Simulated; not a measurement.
# Ni4Er4B8, r2SCAN +U: a self-consistent calculation at fixed positions

Program: an electronic-structure code (development build), plane waves with its own PAW datasets. The cell is a known structure type with other elements put in, at an estimated volume. It was generated, and needn't be a real material.

## Input

Lengths are in Å, energies in eV and positions fractional. Keys for the starting density, mixing and convergence are left out.

```yaml
crystal:
  lattice:
    - [6.377177, 0.0, 0.0]
    - [0.0, 3.276735, 0.0]
    - [0.0, 0.0, 8.62571]
  atoms:
    - { symbol: Ni, position: [0.008, 0.25, 0.618] }
    - { symbol: Ni, position: [0.492, 0.75, 0.118] }
    - { symbol: Ni, position: [0.508, 0.25, 0.882] }
    - { symbol: Ni, position: [0.992, 0.75, 0.382] }
    - { symbol: Er, position: [0.135, 0.25, 0.13] }
    - { symbol: Er, position: [0.365, 0.75, 0.63] }
    - { symbol: Er, position: [0.635, 0.25, 0.37] }
    - { symbol: Er, position: [0.865, 0.75, 0.87] }
    - { symbol: B, position: [0.175, 0.25, 0.84] }
    - { symbol: B, position: [0.325, 0.75, 0.34] }
    - { symbol: B, position: [0.675, 0.25, 0.66] }
    - { symbol: B, position: [0.825, 0.75, 0.16] }
    - { symbol: B, position: [0.242, 0.25, 0.404] }
    - { symbol: B, position: [0.258, 0.75, 0.904] }
    - { symbol: B, position: [0.742, 0.25, 0.096] }
    - { symbol: B, position: [0.758, 0.75, 0.596] }
kpoints:
  mp_grid: { grid: [3, 6, 2], shift: [0.0, 0.5, 0.0] }
magnetization:
  spin_polarized: false
scf:
  occupations: { method: fermi_dirac, width: 0.0785 }
hamiltonian:
  pseudopotentials: { kind: paw }
  xc: r2scan
  hubbard:
    projectors: all-electron-ortho-atomic
    sites: [{ species: Er, l: f, u_eff: 2.64 }]
basis:
  ecutwfc: 500
```

## Result

- Free energy: -73020.8516 eV per cell, -4563.8032 eV per atom (its zero depends on the PAW datasets)
- Energy extrapolated to zero smearing: -73020.7039 eV per cell
- Valence electrons: 184
- k-points at the start of the run: 12
- Spin: not polarised

Electrons near each atom are the smooth valence density's integral over a sphere (radii in Å: Ni 1.38, Er 1.40, B 1.15). The spheres may overlap, only waves up to 11 Å⁻¹ are summed, and the values aren't ionic charges.

| Atom | Electrons |
|---|---|
| Ni 1 | 17.95 |
| Ni 2 | 17.95 |
| Ni 3 | 17.95 |
| Ni 4 | 17.95 |
| Er 5 | 20.34 |
| Er 6 | 20.34 |
| Er 7 | 20.34 |
| Er 8 | 20.34 |
| B 9 | 3.11 |
| B 10 | 3.11 |
| B 11 | 3.11 |
| B 12 | 3.11 |
| B 13 | 3.05 |
| B 14 | 3.05 |
| B 15 | 3.05 |
| B 16 | 3.05 |

Eigenvalues of the Hubbard occupation matrices (for one spin):

- Er 5 4f: 0.01 0.90 0.90 0.96 0.99 0.99 0.99
- Er 6 4f: 0.01 0.90 0.90 0.96 0.99 0.99 0.99
- Er 7 4f: 0.01 0.90 0.90 0.96 0.99 0.99 0.99
- Er 8 4f: 0.01 0.90 0.90 0.96 0.99 0.99 0.99

Long-wave Fourier components of the smooth valence density, as its integral over the cell times exp(-iG·r), in electrons:

| h k l | d, Å | Re | Im |
|---|---|---|---|
| 1 0 1 | 5.128 | -12.0 | 0.00 |
| 1 0 -1 | 5.128 | -12.0 | 0.00 |
| 0 0 2 | 4.313 | 0.39 | 0.00 |
| 1 0 2 | 3.573 | -39.0 | 0.00 |
| 1 0 -2 | 3.573 | 39.0 | 0.00 |
| 2 0 0 | 3.189 | 38.6 | 0.00 |
| 0 1 1 | 3.063 | -4.13 | 0.00 |
| 0 1 -1 | 3.063 | 4.13 | 0.00 |
| 2 0 1 | 2.991 | -34.6 | 0.00 |
| 2 0 -1 | 2.991 | 34.6 | 0.00 |
| 1 1 1 | 2.761 | -24.6 | 0.00 |
| 1 1 -1 | 2.761 | -24.6 | 0.00 |
| 1 -1 1 | 2.761 | 24.6 | 0.00 |
| 1 -1 -1 | 2.761 | 24.6 | 0.00 |

This state isn't known to be the ground state.
